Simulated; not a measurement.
# Cs2Y2Cd2Se6, PBE: a self-consistent calculation at fixed positions

Program: an electronic-structure code (development build), plane waves with its own PAW datasets. The cell is strained, with displaced atoms. It was generated, and needn't be a real material.

## Input

Lengths are in Å, energies in eV and positions fractional. Keys for the starting density, mixing and convergence are left out.

```yaml
crystal:
  lattice:
    - [4.238364, 0.012029, 0.032366]
    - [2.096736, -7.691848, 0.038534]
    - [-0.084485, 0.031265, -10.572995]
  atoms:
    - { symbol: Cs, position: [0.753803, 0.515642, 0.727304] }
    - { symbol: Cs, position: [0.330779, 0.466126, 0.251524] }
    - { symbol: "Y", position: [0.009784, 0.02216, 0.004686] }
    - { symbol: "Y", position: [0.010943, 0.984472, 0.495942] }
    - { symbol: Cd, position: [0.437918, 0.062007, 0.753737] }
    - { symbol: Cd, position: [0.515898, 0.919334, 0.236538] }
    - { symbol: Se, position: [0.37429, 0.238266, 0.973217] }
    - { symbol: Se, position: [0.645368, 0.771399, 0.459003] }
    - { symbol: Se, position: [0.595223, 0.761198, 0.038454] }
    - { symbol: Se, position: [0.365128, 0.242694, 0.542278] }
    - { symbol: Se, position: [0.065289, 0.906649, 0.747124] }
    - { symbol: Se, position: [0.945689, 0.134383, 0.250809] }
kpoints:
  mp_grid: { grid: [5, 3, 2], shift: [0.0, 0.5, 0.0] }
magnetization:
  spin_polarized: false
scf:
  occupations: { method: fermi_dirac }
  lower_state_search: "off"
hamiltonian:
  pseudopotentials: { kind: paw }
  xc: pbe
basis:
  ecutwfc: 420
```

## Result

- Free energy: -68376.5526 eV per cell, -5698.0461 eV per atom (its zero depends on the PAW datasets)
- Energy extrapolated to zero smearing: -68376.5526 eV per cell
- Valence electrons: 176
- k-points at the start of the run: 16
- Spin: not polarised

Electrons near each atom are the smooth valence density's integral over a sphere (radii in Å: Cs 1.40, Y 1.40, Cd 1.40, Se 1.40). The spheres may overlap, only waves up to 11 Å⁻¹ are summed, and the values aren't ionic charges.

| Atom | Electrons |
|---|---|
| Cs 1 | 6.69 |
| Cs 2 | 6.71 |
| Y 3 | 8.96 |
| Y 4 | 8.93 |
| Cd 5 | 19.06 |
| Cd 6 | 18.94 |
| Se 7 | 15.16 |
| Se 8 | 15.19 |
| Se 9 | 15.13 |
| Se 10 | 15.08 |
| Se 11 | 15.41 |
| Se 12 | 15.20 |

Long-wave Fourier components of the smooth valence density, as its integral over the cell times exp(-iG·r), in electrons:

| h k l | d, Å | Re | Im |
|---|---|---|---|
| 0 0 1 | 10.572 | 0.88 | -1.58 |
| 0 1 0 | 7.698 | 65.1 | -2.36 |
| 0 1 -1 | 6.240 | -6.00 | -4.21 |
| 0 1 1 | 6.205 | 9.86 | 0.76 |
| 0 0 2 | 5.286 | -7.48 | -6.26 |
| 0 1 -2 | 4.370 | -19.9 | 0.75 |
| 0 1 2 | 4.346 | -21.1 | 0.20 |
| 1 0 0 | 4.092 | -30.9 | -7.00 |
| 1 1 0 | 4.080 | -30.8 | -11.7 |
| 0 2 0 | 3.849 | -5.60 | 3.85 |
| 1 0 -1 | 3.834 | -21.7 | -6.38 |
| 1 1 -1 | 3.828 | 14.2 | -2.87 |
| 1 0 1 | 3.799 | 11.3 | 0.40 |
| 1 1 1 | 3.785 | -12.0 | -6.12 |

This state isn't known to be the ground state.
